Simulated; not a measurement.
# Th2Si2O8, r2SCAN: a self-consistent calculation at fixed positions

Program: an electronic-structure code (development build), plane waves with its own PAW datasets. The cell is strained, with displaced atoms. It was generated, and needn't be a real material.

## Input

Lengths are in Å, energies in eV and positions fractional. Keys for the starting density, mixing and convergence are left out.

```yaml
crystal:
  lattice:
    - [-3.614754, 3.467253, 3.09702]
    - [3.632155, -3.518324, 3.174312]
    - [3.64659, 3.55016, -3.154669]
  atoms:
    - { symbol: Th, position: [0.865558, 0.117076, 0.746741] }
    - { symbol: Th, position: [0.114918, 0.873501, 0.252457] }
    - { symbol: Si, position: [0.377668, 0.635767, 0.74453] }
    - { symbol: Si, position: [0.617391, 0.380054, 0.249293] }
    - { symbol: O, position: [0.276825, 0.212432, 0.083333] }
    - { symbol: O, position: [0.211901, 0.63799, 0.941634] }
    - { symbol: O, position: [0.637491, 0.201089, 0.421155] }
    - { symbol: O, position: [0.218885, 0.276036, 0.568436] }
    - { symbol: O, position: [0.703194, 0.779468, 0.91959] }
    - { symbol: O, position: [0.784467, 0.714644, 0.419022] }
    - { symbol: O, position: [0.362867, 0.793249, 0.581736] }
    - { symbol: O, position: [0.794399, 0.373216, 0.088015] }
kpoints:
  mp_grid: { grid: [4, 4, 4], shift: [0.0, 0.5, 0.5] }
magnetization:
  spin_polarized: false
scf:
  occupations: { method: gaussian, width: 0.0595 }
  lower_state_search: "off"
hamiltonian:
  pseudopotentials: { kind: paw }
  xc: r2scan
basis:
  ecutwfc: 500
```

## Result

- Free energy: -32337.6279 eV per cell, -2694.8023 eV per atom (its zero depends on the PAW datasets)
- Energy extrapolated to zero smearing: -32337.6279 eV per cell
- Valence electrons: 80
- k-points at the start of the run: 32
- Spin: not polarised

Electrons near each atom are the smooth valence density's integral over a sphere (radii in Å: Th 1.40, Si 1.40, O 0.95). The spheres may overlap, only waves up to 11 Å⁻¹ are summed, and the values aren't ionic charges.

| Atom | Electrons |
|---|---|
| Th 1 | 8.51 |
| Th 2 | 8.57 |
| Si 3 | 7.29 |
| Si 4 | 7.32 |
| O 5 | 5.94 |
| O 6 | 5.80 |
| O 7 | 5.87 |
| O 8 | 5.81 |
| O 9 | 5.98 |
| O 10 | 5.91 |
| O 11 | 5.99 |
| O 12 | 5.89 |

Long-wave Fourier components of the smooth valence density, as its integral over the cell times exp(-iG·r), in electrons:

| h k l | d, Å | Re | Im |
|---|---|---|---|
| 0 0 1 | 5.074 | -0.35 | -1.36 |
| 1 -1 0 | 5.029 | 0.64 | 0.01 |
| 0 1 0 | 4.764 | 3.31 | 0.74 |
| 1 0 -1 | 4.738 | 3.26 | 1.02 |
| 0 1 -1 | 4.714 | -3.40 | -0.24 |
| 1 0 0 | 4.638 | 2.33 | 0.34 |
| 1 -1 -1 | 3.639 | 21.0 | 0.67 |
| 1 -1 1 | 3.508 | -20.7 | 0.23 |
| 1 1 -1 | 3.135 | -0.29 | -0.86 |
| 1 0 -2 | 2.883 | 7.63 | -1.43 |
| 1 -2 0 | 2.878 | 6.25 | 0.93 |
| 0 1 1 | 2.877 | -8.09 | 1.53 |
| 2 -1 -1 | 2.849 | -4.76 | 1.50 |
| 0 1 -2 | 2.844 | 6.27 | -0.14 |

This state isn't known to be the ground state.
